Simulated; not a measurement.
# ErS2Cs, r2SCAN: a self-consistent calculation at fixed positions

Program: an electronic-structure code (development build), plane waves with its own PAW datasets. The cell is a known structure type with other elements put in, then strained and with its atoms displaced. It was generated, and needn't be a real material.

## Input

Lengths are in Å, energies in eV and positions fractional. Keys for the starting density, mixing and convergence are left out.

```yaml
crystal:
  lattice:
    - [2.109311, 3.577765, -0.015659]
    - [-2.078004, 3.559689, -0.019315]
    - [-2.081787, 1.143794, 7.805041]
  atoms:
    - { symbol: Er, position: [0.533471, 0.959952, 0.517899] }
    - { symbol: S, position: [0.252588, 0.549724, 0.702614] }
    - { symbol: S, position: [0.796598, 0.516447, 0.301349] }
    - { symbol: Cs, position: [0.926725, 0.027824, 0.987179] }
kpoints:
  mp_grid: { grid: [5, 5, 3], shift: [0.0, 0.0, 0.0] }
magnetization:
  spin_polarized: false
scf:
  occupations: { method: fermi_dirac }
  lower_state_search: standard
hamiltonian:
  pseudopotentials: { kind: paw }
  xc: r2scan
basis:
  ecutwfc: 500
```

## Result

- Free energy: -19601.3217 eV per cell, -4900.3304 eV per atom (its zero depends on the PAW datasets)
- Energy extrapolated to zero smearing: -19601.1300 eV per cell
- Valence electrons: 43
- k-points at the start of the run: 38
- Spin: not polarised

Electrons near each atom are the smooth valence density's integral over a sphere (radii in Å: Er 1.40, S 1.32, Cs 1.40). The spheres may overlap, only waves up to 11 Å⁻¹ are summed, and the values aren't ionic charges.

| Atom | Electrons |
|---|---|
| Er 1 | 19.81 |
| S 2 | 5.40 |
| S 3 | 5.29 |
| Cs 4 | 6.74 |

Long-wave Fourier components of the smooth valence density, as the integral over the cell of the density times exp(-iG·r), in electrons:

| h k l | d, Å | Re | Im |
|---|---|---|---|
| 0 0 1 | 7.812 | -16.1 | 2.87 |
| 0 0 2 | 3.906 | 14.4 | -2.83 |
| 1 0 0 | 3.581 | -11.0 | 4.95 |
| 0 1 1 | 3.553 | -10.3 | -2.95 |
| 1 1 0 | 3.533 | -12.2 | 0.56 |
| 1 0 -1 | 3.467 | 12.7 | 0.83 |
| 0 1 0 | 3.446 | 12.5 | 4.62 |
| 1 1 1 | 3.405 | 13.3 | 2.51 |
| 1 0 1 | 3.078 | 21.7 | -3.88 |
| 1 1 -1 | 3.061 | 22.6 | 1.02 |
| 0 1 2 | 3.057 | 22.4 | -0.77 |
| 1 0 -2 | 2.872 | -9.17 | 0.32 |
| 0 1 -1 | 2.863 | -8.56 | -6.08 |
| 1 1 2 | 2.826 | -8.65 | 2.52 |

This state isn't known to be the ground state. Spin polarisation was switched off, and a magnetic state may lie much lower.
